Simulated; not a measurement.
# Ag4As2, a composed functional: a self-consistent calculation at fixed positions

Program: an electronic-structure code (development build), plane waves with its own PAW datasets. The cell is a known structure type with other elements put in, then strained and with its atoms displaced. It was generated, and needn't be a real material.

## Input

Lengths are in Å, energies in eV and positions fractional. Keys for the starting density, mixing and convergence are left out.

```yaml
crystal:
  lattice:
    - [4.135661, 0.000764, 0.00302]
    - [0.000764, 4.12843, 0.005183]
    - [0.004608, 0.007908, 6.298811]
  atoms:
    - { symbol: Ag, position: [0.02896, 0.995638, 0.999602] }
    - { symbol: Ag, position: [0.487549, 0.489017, 0.018757] }
    - { symbol: Ag, position: [0.985852, 0.486202, 0.255888] }
    - { symbol: Ag, position: [0.449842, 0.02744, 0.729173] }
    - { symbol: As, position: [0.998602, 0.475825, 0.698922] }
    - { symbol: As, position: [0.520816, 0.002596, 0.319137] }
kpoints:
  mp_grid: { grid: [4, 4, 3], shift: [0.0, 0.0, 0.0] }
magnetization:
  spin_polarized: false
scf:
  occupations: { method: fermi_dirac }
  lower_state_search: "off"
hamiltonian:
  pseudopotentials: { kind: paw }
  xc: { exchange: { rpw86: 0.11, rpbe: 0.89 }, correlation: pbe }
basis:
  ecutwfc: 420
```

## Result

- Free energy: -40138.3242 eV per cell, -6689.7207 eV per atom (its zero depends on the PAW datasets)
- Energy extrapolated to zero smearing: -40138.2957 eV per cell
- Valence electrons: 106
- k-points at the start of the run: 26
- Spin: not polarised

Electrons near each atom are the smooth valence density's integral over a sphere (radii in Å: Ag 1.40, As 1.40). The spheres may overlap, only waves up to 11 Å⁻¹ are summed, and the values aren't ionic charges.

| Atom | Electrons |
|---|---|
| Ag 1 | 18.35 |
| Ag 2 | 18.32 |
| Ag 3 | 18.27 |
| Ag 4 | 18.25 |
| As 5 | 13.89 |
| As 6 | 13.91 |

Long-wave Fourier components of the smooth valence density, as its integral over the cell times exp(-iG·r), in electrons:

| h k l | d, Å | Re | Im |
|---|---|---|---|
| 0 0 1 | 6.299 | 21.3 | -1.55 |
| 1 0 0 | 4.136 | 0.59 | -5.62 |
| 0 1 0 | 4.128 | -0.01 | -6.52 |
| 1 0 1 | 3.459 | 8.80 | -8.70 |
| 0 1 1 | 3.457 | 0.11 | 9.18 |
| 1 0 -1 | 3.455 | -4.33 | 1.30 |
| 0 1 -1 | 3.449 | -4.78 | -8.45 |
| 0 0 2 | 3.149 | -14.8 | -3.72 |
| 1 1 0 | 2.922 | -19.4 | -4.17 |
| 1 -1 0 | 2.921 | -18.3 | -5.81 |
| 1 1 1 | 2.654 | 33.5 | -1.55 |
| 1 -1 -1 | 2.651 | 25.9 | -2.19 |
| 1 -1 1 | 2.649 | 35.9 | -2.66 |
| 1 1 -1 | 2.648 | 28.6 | 1.71 |

This state isn't known to be the ground state.
